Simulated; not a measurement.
# Fe2, PBE: a self-consistent calculation at fixed positions

Program: an electronic-structure code (development build), plane waves with its own PAW datasets. The cell is a known structure type with other elements put in, at an estimated volume. It was generated, and needn't be a real material.

## Input

Lengths are in Å, energies in eV and positions fractional. Keys for the starting density, mixing and convergence are left out.

```yaml
crystal:
  lattice:
    - [2.92831367, 0.0, 0.0]
    - [0.0, 2.92831367, 0.0]
    - [0.0, 0.0, 2.92831367]
  atoms:
    - { symbol: Fe, position: [0.0, 0.0, 0.0], spin: 3.86, spin_axis: [-0.91588, 0.38317, -0.11977] }
    - { symbol: Fe, position: [0.5, 0.5, 0.5], spin: 3.86, spin_axis: [0.24136, -0.86531, -0.4393] }
kpoints:
  mp_grid: { grid: [6, 6, 6], shift: [0.5, 0.5, 0.5] }
magnetization:
  noncollinear: true
  spin_orbit: false
scf:
  occupations: { method: fermi_dirac }
hamiltonian:
  pseudopotentials: { kind: paw }
  xc: pbe
basis:
  ecutwfc: 420
```

## Result

The moments were held by a constraint that the input above leaves out: spin_locking {"lock_directions": true}.

- Free energy: -8960.2980 eV per cell, -4480.1490 eV per atom (its zero depends on the PAW datasets)
- Energy extrapolated to zero smearing: -8960.2365 eV per cell
- Valence electrons: 32
- k-points at the start of the run: 10
- Spin: spinor wavefunctions
- Total spin moment of the cell: about (-1.5, -1.1, -1.2) μB

Electrons near each atom are the smooth valence density's integral over a sphere (radii in Å: Fe 1.40). The spheres may overlap, only waves up to 11 Å⁻¹ are summed, and the values aren't ionic charges. The spin moments are the program's own, under a smooth weight round each atom that overlaps its neighbours', so an atom can show some of a neighbour's spin and they needn't add up to the total.

| Atom | Electrons | Spin moment (x, y, z), μB |
|---|---|---|
| Fe 1 | 15.79 | -2.01, 0.82, -0.27 |
| Fe 2 | 15.79 | 0.51, -1.89, -0.97 |

Long-wave Fourier components of the smooth valence density, as its integral over the cell times exp(-iG·r), in electrons:

| h k l | d, Å | Re | Im |
|---|---|---|---|
| 0 1 1 | 2.071 | 17.2 | 0.00 |
| 0 1 -1 | 2.071 | 17.2 | 0.00 |
| 1 0 1 | 2.071 | 17.2 | 0.00 |
| 1 0 -1 | 2.071 | 17.2 | 0.00 |
| 1 1 0 | 2.071 | 17.2 | 0.00 |
| 1 -1 0 | 2.071 | 17.2 | 0.00 |
| 0 0 2 | 1.464 | 11.4 | 0.00 |
| 0 2 0 | 1.464 | 11.4 | 0.00 |
| 2 0 0 | 1.464 | 11.4 | 0.00 |
| 1 1 2 | 1.196 | 7.90 | 0.00 |
| 1 1 -2 | 1.196 | 7.90 | 0.00 |
| 1 2 1 | 1.196 | 7.90 | 0.00 |
| 1 2 -1 | 1.196 | 7.90 | 0.00 |
| 1 -2 1 | 1.196 | 7.90 | 0.00 |
